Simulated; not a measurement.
# Lu6Rh12, PBE: a self-consistent calculation at fixed positions

Program: an electronic-structure code (development build), plane waves with its own PAW datasets. The cell is a slab in vacuum. It was generated, and needn't be a real material.

## Input

Lengths are in Å, energies in eV and positions fractional. Keys for the starting density, mixing and convergence are left out.

```yaml
crystal:
  lattice:
    - [5.304031, 0.0, 0.0]
    - [-2.766677, 4.637254, 0.0]
    - [0.0, 0.0, 24.524402]
  atoms:
    - { symbol: Lu, position: [0.18314, 0.802402, 0.100883] }
    - { symbol: Lu, position: [0.525962, 0.528643, 0.282217] }
    - { symbol: Lu, position: [0.849641, 0.201442, 0.461874] }
    - { symbol: Lu, position: [0.523751, 0.481068, 0.145968] }
    - { symbol: Lu, position: [0.837245, 0.18542, 0.321292] }
    - { symbol: Lu, position: [0.182934, 0.874059, 0.502877] }
    - { symbol: Rh, position: [0.699904, 0.81963, 0.031483] }
    - { symbol: Rh, position: [0.01827, 0.485442, 0.214178] }
    - { symbol: Rh, position: [0.373439, 0.213166, 0.393061] }
    - { symbol: Rh, position: [0.204476, 0.318828, 0.035348] }
    - { symbol: Rh, position: [0.49982, 0.997616, 0.214876] }
    - { symbol: Rh, position: [0.834742, 0.689981, 0.387401] }
    - { symbol: Rh, position: [0.873377, 0.184132, 0.127009] }
    - { symbol: Rh, position: [0.143342, 0.821621, 0.297473] }
    - { symbol: Rh, position: [0.491237, 0.54915, 0.482404] }
    - { symbol: Rh, position: [0.694112, 0.289791, 0.038809] }
    - { symbol: Rh, position: [0.040094, 0.980476, 0.210622] }
    - { symbol: Rh, position: [0.34734, 0.683071, 0.390517] }
kpoints:
  mp_grid: { grid: [4, 4, 1], shift: [0.0, 0.0, 0.0] }
magnetization:
  spin_polarized: false
scf:
  occupations: { method: fermi_dirac }
  lower_state_search: "off"
hamiltonian:
  pseudopotentials: { kind: paw }
  xc: pbe
basis:
  ecutwfc: 420
```

## Result

- Free energy: -165234.5864 eV per cell, -9179.6992 eV per atom (its zero depends on the PAW datasets)
- Energy extrapolated to zero smearing: -165234.2648 eV per cell
- Valence electrons: 354
- k-points at the start of the run: 10
- Spin: not polarised

Electrons near each atom are the smooth valence density's integral over a sphere (radii in Å: Lu 1.40, Rh 1.40). The spheres may overlap, only waves up to 11 Å⁻¹ are summed, and the values aren't ionic charges.

| Atom | Electrons |
|---|---|
| Lu 1 | 22.85 |
| Lu 2 | 22.93 |
| Lu 3 | 22.83 |
| Lu 4 | 22.88 |
| Lu 5 | 22.89 |
| Lu 6 | 22.77 |
| Rh 7 | 16.09 |
| Rh 8 | 16.42 |
| Rh 9 | 16.31 |
| Rh 10 | 16.15 |
| Rh 11 | 16.43 |
| Rh 12 | 16.35 |
| Rh 13 | 16.33 |
| Rh 14 | 16.43 |
| Rh 15 | 16.15 |
| Rh 16 | 16.20 |
| Rh 17 | 16.47 |
| Rh 18 | 16.32 |

Long-wave Fourier components of the smooth valence density, as the integral over the cell of the density times exp(-iG·r), in electrons:

| h k l | d, Å | Re | Im |
|---|---|---|---|
| 0 0 1 | 24.524 | -17.6 | -209 |
| 0 0 2 | 12.262 | 21.1 | -5.95 |
| 0 0 3 | 8.175 | -18.7 | -61.4 |
| 0 0 4 | 6.131 | 25.9 | -11.3 |
| 0 0 5 | 4.905 | -24.8 | -34.6 |
| 1 -1 0 | 4.653 | -1.11 | -1.63 |
| 0 1 0 | 4.637 | -4.29 | 0.04 |
| 1 -1 1 | 4.572 | 3.10 | 8.26 |
| 1 -1 -1 | 4.572 | 6.85 | 5.24 |
| 0 1 1 | 4.556 | -6.40 | -3.97 |
| 0 1 -1 | 4.556 | -5.54 | -20.0 |
| 1 0 0 | 4.555 | 0.79 | -0.01 |
| 1 0 1 | 4.478 | 2.02 | 10.1 |
| 1 0 -1 | 4.478 | -5.43 | 10.1 |

This state isn't known to be the ground state.
